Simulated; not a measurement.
# Fe2N4C2, PBE: a self-consistent calculation at fixed positions

Program: an electronic-structure code (development build), plane waves with its own PAW datasets. The cell is strained, with displaced atoms. It was generated, and needn't be a real material.

## Input

Lengths are in Å, energies in eV and positions fractional. Keys for the starting density, mixing and convergence are left out.

```yaml
crystal:
  lattice:
    - [1.742439, 2.808957, 0.126412]
    - [-1.592107, 2.722163, 0.042537]
    - [0.241213, 0.280516, 9.138348]
  atoms:
    - { symbol: Fe, position: [0.998439, 0.996998, 0.50102] }
    - { symbol: Fe, position: [0.99439, 0.005341, 0.999479] }
    - { symbol: "N", position: [0.668682, 0.66554, 0.382394] }
    - { symbol: "N", position: [0.343017, 0.335363, 0.878504] }
    - { symbol: "N", position: [0.664457, 0.655301, 0.11927] }
    - { symbol: "N", position: [0.335479, 0.335416, 0.622268] }
    - { symbol: C, position: [0.656585, 0.677629, 0.249903] }
    - { symbol: C, position: [0.333496, 0.32996, 0.747586] }
kpoints:
  mp_grid: { grid: [6, 6, 2], shift: [0.5, 0.0, 0.0] }
magnetization:
  spin_polarized: false
scf:
  occupations: { method: fermi_dirac }
  lower_state_search: "off"
hamiltonian:
  pseudopotentials: { kind: paw }
  xc: pbe
basis:
  ecutwfc: 420
```

## Result

- Free energy: -10994.5461 eV per cell, -1374.3183 eV per atom (its zero depends on the PAW datasets)
- Energy extrapolated to zero smearing: -10994.3958 eV per cell
- Valence electrons: 60
- k-points at the start of the run: 36
- Spin: not polarised

Electrons near each atom are the smooth valence density's integral over a sphere (radii in Å: Fe 1.40, N 1.02, C 1.06). The spheres may overlap, only waves up to 11 Å⁻¹ are summed, and the values aren't ionic charges.

| Atom | Electrons |
|---|---|
| Fe 1 | 15.55 |
| Fe 2 | 15.59 |
| N 3 | 5.35 |
| N 4 | 5.39 |
| N 5 | 5.40 |
| N 6 | 5.51 |
| C 7 | 5.40 |
| C 8 | 5.65 |

Long-wave Fourier components of the smooth valence density, as the integral over the cell of the density times exp(-iG·r), in electrons:

| h k l | d, Å | Re | Im |
|---|---|---|---|
| 0 0 1 | 9.117 | -0.07 | 0.30 |
| 0 0 2 | 4.559 | 22.3 | -0.17 |
| 0 0 3 | 3.039 | 0.05 | 0.06 |
| 1 0 0 | 2.916 | 13.4 | 0.54 |
| 1 0 1 | 2.839 | 11.0 | 0.32 |
| 0 1 0 | 2.788 | 13.3 | -0.24 |
| 1 1 0 | 2.759 | 13.9 | 0.39 |
| 1 0 -1 | 2.719 | -10.8 | 0.32 |
| 1 1 1 | 2.685 | -10.5 | -0.30 |
| 0 1 -1 | 2.674 | -10.7 | -0.69 |
| 0 1 1 | 2.658 | 10.4 | -0.58 |
| 1 1 -1 | 2.598 | 10.7 | -0.40 |
| 1 0 2 | 2.544 | 21.9 | 0.69 |
| 1 1 2 | 2.425 | 21.2 | -0.03 |

This state isn't known to be the ground state. Spin polarisation was switched off, and a magnetic state may lie much lower.
